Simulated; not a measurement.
# SrP2, r2SCAN: a self-consistent calculation at fixed positions

Program: an electronic-structure code (development build), plane waves with its own PAW datasets. The cell is a known structure type with other elements put in, then strained and with its atoms displaced. It was generated, and needn't be a real material.

## Input

Lengths are in Å, energies in eV and positions fractional. Keys for the starting density, mixing and convergence are left out.

```yaml
crystal:
  lattice:
    - [-0.001943, 3.080123, 3.084557]
    - [3.082845, -0.001652, 3.084266]
    - [3.081735, 3.078722, -0.000543]
  atoms:
    - { symbol: Sr, position: [0.50367, 0.507702, 0.52684] }
    - { symbol: P, position: [0.264801, 0.253002, 0.285812] }
    - { symbol: P, position: [0.763234, 0.757378, 0.770846] }
kpoints:
  mp_grid: { grid: [5, 5, 5], shift: [0.5, 0.5, 0.0] }
magnetization:
  spin_polarized: false
scf:
  occupations: { method: fermi_dirac }
  lower_state_search: "off"
hamiltonian:
  pseudopotentials: { kind: paw }
  xc: r2scan
basis:
  ecutwfc: 500
```

## Result

- Free energy: -5071.4893 eV per cell, -1690.4964 eV per atom (its zero depends on the PAW datasets)
- Energy extrapolated to zero smearing: -5071.4618 eV per cell
- Valence electrons: 20
- k-points at the start of the run: 63
- Spin: not polarised

Electrons near each atom are the smooth valence density's integral over a sphere (radii in Å: Sr 1.40, P 1.39). The spheres may overlap, only waves up to 11 Å⁻¹ are summed, and the values aren't ionic charges.

| Atom | Electrons |
|---|---|
| Sr 1 | 8.56 |
| P 2 | 4.39 |
| P 3 | 4.39 |

Long-wave Fourier components of the smooth valence density, as its integral over the cell times exp(-iG·r), in electrons:

| h k l | d, Å | Re | Im |
|---|---|---|---|
| 1 0 0 | 3.561 | -5.62 | 0.13 |
| 0 1 0 | 3.561 | -5.53 | 0.27 |
| 0 0 1 | 3.559 | -5.73 | 0.98 |
| 1 1 1 | 3.558 | -5.26 | 1.27 |
| 1 1 0 | 3.085 | 1.12 | 0.10 |
| 0 1 1 | 3.083 | 1.09 | -0.26 |
| 1 0 1 | 3.080 | 1.16 | 0.06 |
| 1 0 -1 | 2.181 | 3.89 | 0.50 |
| 1 2 1 | 2.180 | 3.73 | -1.16 |
| 1 -1 0 | 2.180 | 3.90 | 0.00 |
| 0 1 -1 | 2.180 | 3.88 | 0.50 |
| 2 1 1 | 2.179 | 3.72 | -1.15 |
| 1 1 2 | 2.178 | 3.53 | -1.62 |
| 2 1 0 | 1.860 | -1.88 | 0.19 |

This state isn't known to be the ground state.
